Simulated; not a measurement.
# Be4O8H4, r2SCAN: a self-consistent calculation at fixed positions

Program: an electronic-structure code (development build), plane waves with its own PAW datasets. The cell is a known structure type with other elements put in, at an estimated volume. It was generated, and needn't be a real material.

## Input

Lengths are in Å, energies in eV and positions fractional. Keys for the starting density, mixing and convergence are left out.

```yaml
crystal:
  lattice:
    - [4.115826, 0.0, 0.0]
    - [0.0, 8.867778, 0.0]
    - [0.0, 0.0, 2.677423]
  atoms:
    - { symbol: Be, position: [0.0451, 0.8563, 0.25] }
    - { symbol: Be, position: [0.9549, 0.1437, 0.75] }
    - { symbol: Be, position: [0.5451, 0.6437, 0.75] }
    - { symbol: Be, position: [0.4549, 0.3563, 0.25] }
    - { symbol: O, position: [0.708, 0.198, 0.25] }
    - { symbol: O, position: [0.292, 0.802, 0.75] }
    - { symbol: O, position: [0.208, 0.302, 0.75] }
    - { symbol: O, position: [0.792, 0.698, 0.25] }
    - { symbol: O, position: [0.201, 0.053, 0.25] }
    - { symbol: O, position: [0.799, 0.947, 0.75] }
    - { symbol: O, position: [0.701, 0.447, 0.75] }
    - { symbol: O, position: [0.299, 0.553, 0.25] }
    - { symbol: H, position: [0.39, 0.1, 0.25] }
    - { symbol: H, position: [0.61, 0.9, 0.75] }
    - { symbol: H, position: [0.89, 0.4, 0.75] }
    - { symbol: H, position: [0.11, 0.6, 0.25] }
kpoints:
  mp_grid: { grid: [5, 2, 7], shift: [0.5, 0.0, 0.0] }
magnetization:
  spin_polarized: false
scf:
  occupations: { method: gaussian, width: 0.0106 }
  lower_state_search: "off"
hamiltonian:
  pseudopotentials: { kind: paw }
  xc: r2scan
basis:
  ecutwfc: 500
```

## Result

- Free energy: -4983.1326 eV per cell, -311.4458 eV per atom (its zero depends on the PAW datasets)
- Energy extrapolated to zero smearing: -4983.1323 eV per cell
- Valence electrons: 60
- k-points at the start of the run: 24
- Spin: not polarised

Electrons near each atom are the smooth valence density's integral over a sphere (radii in Å: Be 1.31, O 0.95, H 0.66). The spheres may overlap, only waves up to 11 Å⁻¹ are summed, and the values aren't ionic charges.

| Atom | Electrons |
|---|---|
| Be 1 | 3.55 |
| Be 2 | 3.55 |
| Be 3 | 3.55 |
| Be 4 | 3.55 |
| O 5 | 5.68 |
| O 6 | 5.68 |
| O 7 | 5.68 |
| O 8 | 5.68 |
| O 9 | 5.96 |
| O 10 | 5.96 |
| O 11 | 5.96 |
| O 12 | 5.96 |
| H 13 | 1.34 |
| H 14 | 1.34 |
| H 15 | 1.34 |
| H 16 | 1.34 |

Long-wave Fourier components of the smooth valence density, as its integral over the cell times exp(-iG·r), in electrons:

| h k l | d, Å | Re | Im |
|---|---|---|---|
| 0 2 0 | 4.434 | -0.24 | 0.00 |
| 1 1 0 | 3.733 | 4.35 | 0.00 |
| 1 -1 0 | 3.733 | 4.35 | 0.00 |
| 1 2 0 | 3.017 | -0.83 | 0.00 |
| 1 -2 0 | 3.017 | 0.83 | 0.00 |
| 1 3 0 | 2.401 | 5.21 | 0.00 |
| 1 -3 0 | 2.401 | 5.21 | 0.00 |
| 0 2 1 | 2.292 | -18.4 | 0.00 |
| 0 2 -1 | 2.292 | 18.4 | 0.00 |
| 1 0 1 | 2.244 | -1.25 | 0.00 |
| 1 0 -1 | 2.244 | 1.25 | 0.00 |
| 0 4 0 | 2.217 | 5.12 | 0.00 |
| 1 1 1 | 2.176 | 3.00 | 0.00 |
| 1 1 -1 | 2.176 | -3.00 | 0.00 |

This state isn't known to be the ground state.
